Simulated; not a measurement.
# Pt3Se4Cs2, RPBE: a self-consistent calculation at fixed positions

Program: an electronic-structure code (development build), plane waves with its own PAW datasets. The cell is a known structure type with other elements put in, at an estimated volume. It was generated, and needn't be a real material.

## Input

Lengths are in Å, energies in eV and positions fractional. Keys for the starting density, mixing and convergence are left out.

```yaml
crystal:
  lattice:
    - [-5.625812, 0.0, 3.310215]
    - [5.625812, 0.0, 3.310215]
    - [0.0, 7.045216, 3.310215]
  atoms:
    - { symbol: Pt, position: [0.0, 0.0, 0.0] }
    - { symbol: Se, position: [0.719, 0.049, 0.232] }
    - { symbol: Se, position: [0.281, 0.951, 0.768] }
    - { symbol: Se, position: [0.951, 0.281, 0.768] }
    - { symbol: Se, position: [0.049, 0.719, 0.232] }
    - { symbol: Pt, position: [0.0, 0.5, 0.0] }
    - { symbol: Pt, position: [0.5, 0.0, 0.0] }
    - { symbol: Cs, position: [0.658, 0.658, 0.684] }
    - { symbol: Cs, position: [0.342, 0.342, 0.316] }
kpoints:
  mp_grid: { grid: [4, 4, 3], shift: [0.0, 0.0, 0.0] }
magnetization:
  spin_polarized: false
scf:
  occupations: { method: fermi_dirac, width: 0.0709 }
  lower_state_search: "off"
hamiltonian:
  pseudopotentials: { kind: paw }
  xc: rpbe
basis:
  ecutwfc: 420
```

## Result

- Free energy: -70877.8781 eV per cell, -7875.3198 eV per atom (its zero depends on the PAW datasets)
- Energy extrapolated to zero smearing: -70877.8781 eV per cell
- Valence electrons: 136
- k-points at the start of the run: 17
- Spin: not polarised

Electrons near each atom are the smooth valence density's integral over a sphere (radii in Å: Pt 1.40, Se 1.40, Cs 1.40). The spheres may overlap, only waves up to 11 Å⁻¹ are summed, and the values aren't ionic charges.

| Atom | Electrons |
|---|---|
| Pt 1 | 17.12 |
| Se 2 | 15.16 |
| Se 3 | 15.16 |
| Se 4 | 15.16 |
| Se 5 | 15.16 |
| Pt 6 | 17.01 |
| Pt 7 | 17.01 |
| Cs 8 | 6.72 |
| Cs 9 | 6.72 |

Long-wave Fourier components of the smooth valence density, as its integral over the cell times exp(-iG·r), in electrons:

| h k l | d, Å | Re | Im |
|---|---|---|---|
| 0 0 1 | 7.045 | 50.0 | 0.00 |
| 1 -1 0 | 5.626 | -30.2 | 0.00 |
| 1 0 0 | 5.289 | 29.7 | 0.00 |
| 1 0 1 | 5.289 | 29.7 | 0.00 |
| 0 1 0 | 5.289 | 29.7 | 0.00 |
| 0 1 1 | 5.289 | 29.7 | 0.00 |
| 1 -1 -1 | 4.396 | -20.9 | 0.00 |
| 1 -1 1 | 4.396 | -20.9 | 0.00 |
| 0 1 2 | 3.626 | 6.41 | 0.00 |
| 0 1 -1 | 3.626 | 6.41 | 0.00 |
| 1 0 2 | 3.626 | 6.41 | 0.00 |
| 1 0 -1 | 3.626 | 6.41 | 0.00 |
| 0 0 2 | 3.523 | -14.7 | 0.00 |
| 1 1 1 | 3.310 | 41.3 | 0.00 |

This state isn't known to be the ground state.
